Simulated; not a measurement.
# RhSi3La, r2SCAN: a self-consistent calculation at fixed positions

Program: an electronic-structure code (development build), plane waves with its own PAW datasets. The cell is a known structure type with other elements put in, at an estimated volume. It was generated, and needn't be a real material.

## Input

Lengths are in Å, energies in eV and positions fractional. Keys for the starting density, mixing and convergence are left out.

```yaml
crystal:
  lattice:
    - [0.0, 4.33657174, 0.0]
    - [4.33657174, 0.0, 0.0]
    - [2.16828587, 2.16828587, -4.98168977]
  atoms:
    - { symbol: Rh, position: [0.0, 0.0, 0.0] }
    - { symbol: Si, position: [0.7599, 0.7599, 0.4802] }
    - { symbol: Si, position: [0.6088, 0.1088, 0.7824] }
    - { symbol: Si, position: [0.1088, 0.6088, 0.7824] }
    - { symbol: La, position: [0.3455, 0.3455, 0.309] }
kpoints:
  mp_grid: { grid: [5, 5, 4], shift: [0.5, 0.5, 0.0] }
magnetization:
  spin_polarized: false
scf:
  occupations: { method: gaussian, width: 0.2285 }
  lower_state_search: "off"
hamiltonian:
  pseudopotentials: { kind: paw }
  xc: r2scan
basis:
  ecutwfc: 500
```

## Result

- Free energy: -14601.4499 eV per cell, -2920.2900 eV per atom (its zero depends on the PAW datasets)
- Energy extrapolated to zero smearing: -14601.4266 eV per cell
- Valence electrons: 40
- k-points at the start of the run: 33
- Spin: not polarised

Electrons near each atom are the smooth valence density's integral over a sphere (radii in Å: Rh 1.40, Si 1.40, La 1.40). The spheres may overlap, only waves up to 11 Å⁻¹ are summed, and the values aren't ionic charges.

| Atom | Electrons |
|---|---|
| Rh 1 | 16.62 |
| Si 2 | 3.47 |
| Si 3 | 3.44 |
| Si 4 | 3.44 |
| La 5 | 8.20 |

Long-wave Fourier components of the smooth valence density, as its integral over the cell times exp(-iG·r), in electrons:

| h k l | d, Å | Re | Im |
|---|---|---|---|
| 0 0 1 | 4.982 | 10.1 | -2.18 |
| 0 1 0 | 3.976 | 9.83 | -2.92 |
| 0 1 1 | 3.976 | 9.83 | 2.92 |
| 1 0 0 | 3.976 | 9.83 | -2.92 |
| 1 0 1 | 3.976 | 9.83 | 2.92 |
| 1 1 1 | 3.066 | 13.9 | 0.00 |
| 1 -1 0 | 3.066 | 13.9 | 0.00 |
| 0 1 2 | 2.637 | 12.4 | 1.39 |
| 0 1 -1 | 2.637 | 12.4 | -1.39 |
| 1 0 2 | 2.637 | 12.4 | 1.39 |
| 1 0 -1 | 2.637 | 12.4 | -1.39 |
| 1 1 0 | 2.611 | 7.40 | 4.10 |
| 1 1 2 | 2.611 | 7.40 | -4.09 |
| 1 -1 1 | 2.611 | 7.40 | -4.10 |

This state isn't known to be the ground state.
